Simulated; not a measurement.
# CZnCa3, r2SCAN: a self-consistent calculation at fixed positions

Program: an electronic-structure code (development build), plane waves with its own PAW datasets. The cell is a known structure type with other elements put in, at an estimated volume. It was generated, and needn't be a real material.

## Input

Lengths are in Å, energies in eV and positions fractional. Keys for the starting density, mixing and convergence are left out.

```yaml
crystal:
  lattice:
    - [4.557962, 0.0, 0.0]
    - [0.0, 4.557962, 0.0]
    - [0.0, 0.0, 4.557962]
  atoms:
    - { symbol: C, position: [0.5, 0.5, 0.5] }
    - { symbol: Zn, position: [0.0, 0.0, 0.0] }
    - { symbol: Ca, position: [0.0, 0.5, 0.5] }
    - { symbol: Ca, position: [0.5, 0.0, 0.5] }
    - { symbol: Ca, position: [0.5, 0.5, 0.0] }
kpoints:
  mp_grid: { grid: [4, 4, 4], shift: [0.0, 0.0, 0.0] }
magnetization:
  spin_polarized: false
scf:
  occupations: { method: fermi_dirac, width: 0.0151 }
  lower_state_search: "off"
hamiltonian:
  pseudopotentials: { kind: paw }
  xc: r2scan
basis:
  ecutwfc: 500
```

## Result

- Free energy: -9039.9250 eV per cell, -1807.9850 eV per atom (its zero depends on the PAW datasets)
- Energy extrapolated to zero smearing: -9039.9203 eV per cell
- Valence electrons: 46
- k-points at the start of the run: 10
- Spin: not polarised

Electrons near each atom are the smooth valence density's integral over a sphere (radii in Å: C 1.06, Zn 1.40, Ca 1.40). The spheres may overlap, only waves up to 11 Å⁻¹ are summed, and the values aren't ionic charges.

| Atom | Electrons |
|---|---|
| C 1 | 3.86 |
| Zn 2 | 11.18 |
| Ca 3 | 8.81 |
| Ca 4 | 8.81 |
| Ca 5 | 8.81 |

Long-wave Fourier components of the smooth valence density, as its integral over the cell times exp(-iG·r), in electrons:

| h k l | d, Å | Re | Im |
|---|---|---|---|
| 0 0 1 | 4.558 | -0.84 | 0.00 |
| 0 1 0 | 4.558 | -0.84 | 0.00 |
| 1 0 0 | 4.558 | -0.84 | 0.00 |
| 0 1 1 | 3.223 | 5.64 | 0.00 |
| 0 1 -1 | 3.223 | 5.64 | 0.00 |
| 1 0 1 | 3.223 | 5.64 | 0.00 |
| 1 0 -1 | 3.223 | 5.64 | 0.00 |
| 1 1 0 | 3.223 | 5.64 | 0.00 |
| 1 -1 0 | 3.223 | 5.64 | 0.00 |
| 1 1 1 | 2.631 | 20.7 | 0.00 |
| 1 1 -1 | 2.631 | 20.7 | 0.00 |
| 1 -1 1 | 2.631 | 20.7 | 0.00 |
| 1 -1 -1 | 2.631 | 20.7 | 0.00 |
| 0 0 2 | 2.279 | 21.6 | 0.00 |

This state isn't known to be the ground state.
